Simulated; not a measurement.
# BrHoO4Bi2, LDA +U: a self-consistent calculation at fixed positions

Program: an electronic-structure code (development build), plane waves with its own PAW datasets. The cell is a known structure type with other elements put in, at an estimated volume. It was generated, and needn't be a real material.

## Input

Lengths are in Å, energies in eV and positions fractional. Keys for the starting density, mixing and convergence are left out.

```yaml
crystal:
  lattice:
    - [3.85221691, 0.0, 0.0]
    - [0.0, 3.85221691, 0.0]
    - [0.0, 0.0, 9.10668799]
  atoms:
    - { symbol: Br, position: [0.0, 0.0, 0.5] }
    - { symbol: Ho, position: [0.0, 0.0, 0.0] }
    - { symbol: O, position: [0.5, 0.0, 0.85] }
    - { symbol: O, position: [0.0, 0.5, 0.85] }
    - { symbol: O, position: [0.5, 0.0, 0.15] }
    - { symbol: O, position: [0.0, 0.5, 0.15] }
    - { symbol: Bi, position: [0.5, 0.5, 0.728] }
    - { symbol: Bi, position: [0.5, 0.5, 0.272] }
kpoints:
  mp_grid: { grid: [5, 5, 2], shift: [0.0, 0.0, 0.5] }
magnetization:
  spin_polarized: true
scf:
  occupations: { method: cold, width: 0.1125 }
hamiltonian:
  pseudopotentials: { kind: paw }
  xc: lda
  hubbard:
    projectors: all-electron-ortho-atomic
    sites:
      - { species: Ho, l: f, u_eff: 4.59 }
      - { species: O, l: p, u_eff: 0.0 }
    v: [{ species: [Ho, O], l: [f, p], v: 1.53, r_cut: 2.834 }]
basis:
  ecutwfc: 420
```

## Result

- Free energy: -40191.5218 eV per cell, -5023.9402 eV per atom (its zero depends on the PAW datasets)
- Energy extrapolated to zero smearing: -40191.5218 eV per cell
- Valence electrons: 82
- k-points at the start of the run: 25 (the crystal's symmetry wasn't imposed)
- Spin: collinear
- Total spin moment of the cell: about 4.0 μB

Electrons near each atom are the smooth valence density's integral over a sphere (radii in Å: Br 1.40, Ho 1.40, O 0.95, Bi 1.40). The spheres may overlap, only waves up to 11 Å⁻¹ are summed, and the values aren't ionic charges. The spin moments are the program's own, from other spheres that don't overlap.

| Atom | Electrons | Spin moment, μB |
|---|---|---|
| Br 1 | 6.05 | 0.00 |
| Ho 2 | 18.92 | 3.89 |
| O 3 | 5.67 | 0.01 |
| O 4 | 5.67 | 0.01 |
| O 5 | 5.67 | 0.01 |
| O 6 | 5.67 | 0.01 |
| Bi 7 | 12.78 | 0.00 |
| Bi 8 | 12.78 | 0.00 |

Long-wave Fourier components of the smooth valence density, as its integral over the cell times exp(-iG·r), in electrons:

| h k l | d, Å | Re | Im |
|---|---|---|---|
| 0 0 1 | 9.107 | 23.3 | 0.00 |
| 0 0 2 | 4.553 | -5.94 | 0.00 |
| 0 1 0 | 3.852 | 0.31 | 0.00 |
| 1 0 0 | 3.852 | 0.31 | 0.00 |
| 0 1 1 | 3.548 | 13.8 | 0.00 |
| 0 1 -1 | 3.548 | 13.8 | 0.00 |
| 1 0 1 | 3.548 | 13.8 | 0.00 |
| 1 0 -1 | 3.548 | 13.8 | 0.00 |
| 0 0 3 | 3.036 | -0.19 | 0.00 |
| 0 1 2 | 2.941 | 30.8 | 0.00 |
| 0 1 -2 | 2.941 | 30.8 | 0.00 |
| 1 0 2 | 2.941 | 30.8 | 0.00 |
| 1 0 -2 | 2.941 | 30.8 | 0.00 |
| 1 1 0 | 2.724 | 12.1 | 0.00 |

This state isn't known to be the ground state. An open f shell has many self-consistent states, and a run often ends in a higher one.
